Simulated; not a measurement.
# Fe5W, r2SCAN: a self-consistent calculation at fixed positions

Program: an electronic-structure code (development build), plane waves with its own PAW datasets. The cell is a known structure type with other elements put in, then strained and with its atoms displaced. It was generated, and needn't be a real material.

## Input

Lengths are in Å, energies in eV and positions fractional. Keys for the starting density, mixing and convergence are left out.

```yaml
crystal:
  lattice:
    - [2.319065, 4.016337, 0.000303]
    - [-2.318943, 4.016267, 0.000231]
    - [6.0e-05, 0.000257, 3.8665]
  atoms:
    - { symbol: Fe, position: [0.511573, 0.478146, 0.484757] }
    - { symbol: Fe, position: [0.501463, 0.99958, 0.500751] }
    - { symbol: Fe, position: [0.00738, 0.493432, 0.48452] }
    - { symbol: W, position: [0.9791, 0.013974, 0.00802] }
    - { symbol: Fe, position: [0.330931, 0.332727, 0.008701] }
    - { symbol: Fe, position: [0.670605, 0.675613, 0.975074] }
kpoints:
  mp_grid: { grid: [5, 5, 5], shift: [0.0, 0.0, 0.5] }
magnetization:
  spin_polarized: false
scf:
  occupations: { method: fermi_dirac }
  lower_state_search: "off"
hamiltonian:
  pseudopotentials: { kind: paw }
  xc: r2scan
basis:
  ecutwfc: 500
```

## Result

- Free energy: -32821.3370 eV per cell, -5470.2228 eV per atom (its zero depends on the PAW datasets)
- Energy extrapolated to zero smearing: -32821.1284 eV per cell
- Valence electrons: 94
- k-points at the start of the run: 63
- Spin: not polarised

Electrons near each atom are the smooth valence density's integral over a sphere (radii in Å: Fe 1.40, W 1.40). The spheres may overlap, only waves up to 11 Å⁻¹ are summed, and the values aren't ionic charges.

| Atom | Electrons |
|---|---|
| Fe 1 | 16.44 |
| Fe 2 | 16.49 |
| Fe 3 | 16.47 |
| W 4 | 12.17 |
| Fe 5 | 16.51 |
| Fe 6 | 16.43 |

Long-wave Fourier components of the smooth valence density, as its integral over the cell times exp(-iG·r), in electrons:

| h k l | d, Å | Re | Im |
|---|---|---|---|
| 1 0 0 | 4.017 | -16.4 | 1.80 |
| 0 1 0 | 4.016 | -16.0 | -2.84 |
| 1 1 0 | 4.016 | -17.9 | 1.87 |
| 0 0 1 | 3.866 | -3.70 | -1.60 |
| 1 0 1 | 2.786 | 5.03 | -0.48 |
| 1 1 1 | 2.786 | 7.79 | -1.11 |
| 0 1 1 | 2.786 | 4.75 | 2.85 |
| 0 1 -1 | 2.785 | 9.30 | 0.15 |
| 1 0 -1 | 2.785 | 8.95 | 1.39 |
| 1 1 -1 | 2.785 | 3.76 | 0.97 |
| 1 -1 0 | 2.319 | 14.3 | 0.46 |
| 2 1 0 | 2.319 | 14.4 | 0.60 |
| 1 2 0 | 2.319 | 14.7 | -2.86 |
| 2 0 0 | 2.008 | 19.7 | -1.06 |

This state isn't known to be the ground state.
